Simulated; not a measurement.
# As6Hf8, r2SCAN: a self-consistent calculation at fixed positions

Program: an electronic-structure code (development build), plane waves with its own PAW datasets. The cell is a known structure type with other elements put in, at an estimated volume. It was generated, and needn't be a real material.

## Input

Lengths are in Å, energies in eV and positions fractional. Keys for the starting density, mixing and convergence are left out.

```yaml
crystal:
  lattice:
    - [0.0, 3.647466, 0.0]
    - [7.377657, -1.823733, 0.0]
    - [1.81181, 0.0, -9.75567]
  atoms:
    - { symbol: As, position: [0.06945, 0.1389, 0.73377] }
    - { symbol: As, position: [0.93055, 0.8611, 0.26623] }
    - { symbol: Hf, position: [0.0, 0.0, 0.0] }
    - { symbol: As, position: [0.82122, 0.64244, 0.65173] }
    - { symbol: As, position: [0.17878, 0.35756, 0.34827] }
    - { symbol: Hf, position: [0.0, 0.0, 0.5] }
    - { symbol: Hf, position: [0.4382, 0.8764, 0.72691] }
    - { symbol: Hf, position: [0.5618, 0.1236, 0.27309] }
    - { symbol: Hf, position: [0.22512, 0.45024, 0.82253] }
    - { symbol: Hf, position: [0.77488, 0.54976, 0.17747] }
    - { symbol: As, position: [0.35916, 0.71832, 0.98957] }
    - { symbol: As, position: [0.64084, 0.28168, 0.01043] }
    - { symbol: Hf, position: [0.65796, 0.31592, 0.5556] }
    - { symbol: Hf, position: [0.34204, 0.68408, 0.4444] }
kpoints:
  mp_grid: { grid: [5, 3, 2], shift: [0.0, 0.5, 0.0] }
magnetization:
  spin_polarized: false
scf:
  occupations: { method: fermi_dirac }
  lower_state_search: "off"
hamiltonian:
  pseudopotentials: { kind: paw }
  xc: r2scan
basis:
  ecutwfc: 500
```

## Result

- Free energy: -155066.0061 eV per cell, -11076.1433 eV per atom (its zero depends on the PAW datasets)
- Energy extrapolated to zero smearing: -155065.8859 eV per cell
- Valence electrons: 298
- k-points at the start of the run: 16
- Spin: not polarised

Electrons near each atom are the smooth valence density's integral over a sphere (radii in Å: As 1.40, Hf 1.40). The spheres may overlap, only waves up to 11 Å⁻¹ are summed, and the values aren't ionic charges.

| Atom | Electrons |
|---|---|
| As 1 | 14.67 |
| As 2 | 14.67 |
| Hf 3 | 23.98 |
| As 4 | 14.61 |
| As 5 | 14.61 |
| Hf 6 | 24.37 |
| Hf 7 | 24.23 |
| Hf 8 | 24.23 |
| Hf 9 | 24.03 |
| Hf 10 | 24.03 |
| As 11 | 14.43 |
| As 12 | 14.43 |
| Hf 13 | 24.09 |
| Hf 14 | 24.09 |

Long-wave Fourier components of the smooth valence density, as its integral over the cell times exp(-iG·r), in electrons:

| h k l | d, Å | Re | Im |
|---|---|---|---|
| 0 0 1 | 9.756 | -23.0 | 0.00 |
| 0 1 0 | 7.254 | 12.4 | 0.00 |
| 0 1 1 | 6.408 | -7.38 | 0.00 |
| 0 1 -1 | 5.370 | -0.96 | 0.00 |
| 0 0 2 | 4.878 | 0.62 | 0.00 |
| 0 1 2 | 4.441 | 14.9 | 0.00 |
| 0 1 -2 | 3.744 | 4.53 | 0.00 |
| 0 2 0 | 3.627 | 15.0 | 0.00 |
| 0 2 1 | 3.622 | -7.48 | 0.00 |
| 1 0 0 | 3.537 | 3.41 | 0.00 |
| 1 -1 0 | 3.537 | 3.41 | 0.00 |
| 1 0 1 | 3.374 | 36.4 | 0.00 |
| 1 -1 -1 | 3.374 | 36.4 | 0.00 |
| 1 0 -1 | 3.279 | -24.7 | 0.00 |

This state isn't known to be the ground state.
